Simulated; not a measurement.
# Se2Cu3Cl2O6, a composed functional: a self-consistent calculation at fixed positions

Program: an electronic-structure code (development build), plane waves with its own PAW datasets. The cell is a slab in vacuum. It was generated, and needn't be a real material.

## Input

Lengths are in Å, energies in eV and positions fractional. Keys for the starting density, mixing and convergence are left out.

```yaml
crystal:
  lattice:
    - [5.362358, 0.0, 0.0]
    - [1.855025, 5.021656, 0.0]
    - [0.0, 0.0, 23.27820838]
  atoms:
    - { symbol: Se, position: [0.062756, 0.089391, 0.59823232] }
    - { symbol: Se, position: [0.225856, 0.317783, 0.45292892] }
    - { symbol: Cu, position: [0.989027, 0.014633, 0.36514838] }
    - { symbol: Cu, position: [0.69465, 0.672341, 0.6182615] }
    - { symbol: Cu, position: [0.666261, 0.645524, 0.41346097] }
    - { symbol: Cl, position: [0.510392, 0.475439, 0.55840187] }
    - { symbol: Cl, position: [0.82193, 0.835816, 0.4833951] }
    - { symbol: O, position: [0.000822, 0.362634, 0.62944216] }
    - { symbol: O, position: [0.946927, 0.346593, 0.41424898] }
    - { symbol: O, position: [0.321216, 0.944756, 0.41961021] }
    - { symbol: O, position: [0.378229, 0.025033, 0.63231958] }
    - { symbol: O, position: [0.396426, 0.375684, 0.41348275] }
    - { symbol: O, position: [0.913637, 0.933279, 0.63485162] }
kpoints:
  mp_grid: { grid: [4, 4, 1], shift: [0.0, 0.0, 0.0] }
magnetization:
  spin_polarized: false
scf:
  occupations: { method: fermi_dirac, width: 0.0536 }
  lower_state_search: "off"
hamiltonian:
  pseudopotentials: { kind: paw }
  xc:
    exchange: { pbe: { weight: 1.0, kappa: 1.031, mu: 0.2468 } }
    correlation: { pbe: { weight: 1.0, beta: 0.0838 } }
efield:
  axis: 3
  dipole_correction: true
basis:
  ecutwfc: 420
```

## Result

- Free energy: -36445.7988 eV per cell, -2803.5230 eV per atom (its zero depends on the PAW datasets)
- Energy extrapolated to zero smearing: -36445.7661 eV per cell
- Valence electrons: 139
- k-points at the start of the run: 10
- Spin: not polarised

Electrons near each atom are the smooth valence density's integral over a sphere (radii in Å: Se 1.40, Cu 1.40, Cl 1.28, O 0.95). The spheres may overlap, only waves up to 11 Å⁻¹ are summed, and the values aren't ionic charges.

| Atom | Electrons |
|---|---|
| Se 1 | 17.55 |
| Se 2 | 17.56 |
| Cu 3 | 18.11 |
| Cu 4 | 18.57 |
| Cu 5 | 18.93 |
| Cl 6 | 6.22 |
| Cl 7 | 6.19 |
| O 8 | 5.90 |
| O 9 | 5.86 |
| O 10 | 5.57 |
| O 11 | 5.57 |
| O 12 | 6.24 |
| O 13 | 5.83 |

Long-wave Fourier components of the smooth valence density, as its integral over the cell times exp(-iG·r), in electrons:

| h k l | d, Å | Re | Im |
|---|---|---|---|
| 0 0 1 | 23.278 | -112 | -0.54 |
| 0 0 2 | 11.639 | 44.4 | 5.11 |
| 0 0 3 | 7.759 | 26.9 | -14.5 |
| 0 0 4 | 5.820 | -68.7 | 25.3 |
| 1 0 0 | 5.030 | 18.5 | 11.0 |
| 0 1 0 | 5.022 | 6.89 | 2.10 |
| 1 0 1 | 4.917 | -16.9 | -9.53 |
| 1 0 -1 | 4.917 | -6.44 | -4.52 |
| 0 1 1 | 4.909 | -5.57 | -0.97 |
| 0 1 -1 | 4.909 | 3.05 | 0.01 |
| 0 0 5 | 4.656 | 68.0 | -31.8 |
| 1 0 2 | 4.617 | 4.04 | -1.53 |
| 1 0 -2 | 4.617 | -11.6 | -3.89 |
| 0 1 2 | 4.611 | -4.93 | -5.93 |

This state isn't known to be the ground state.
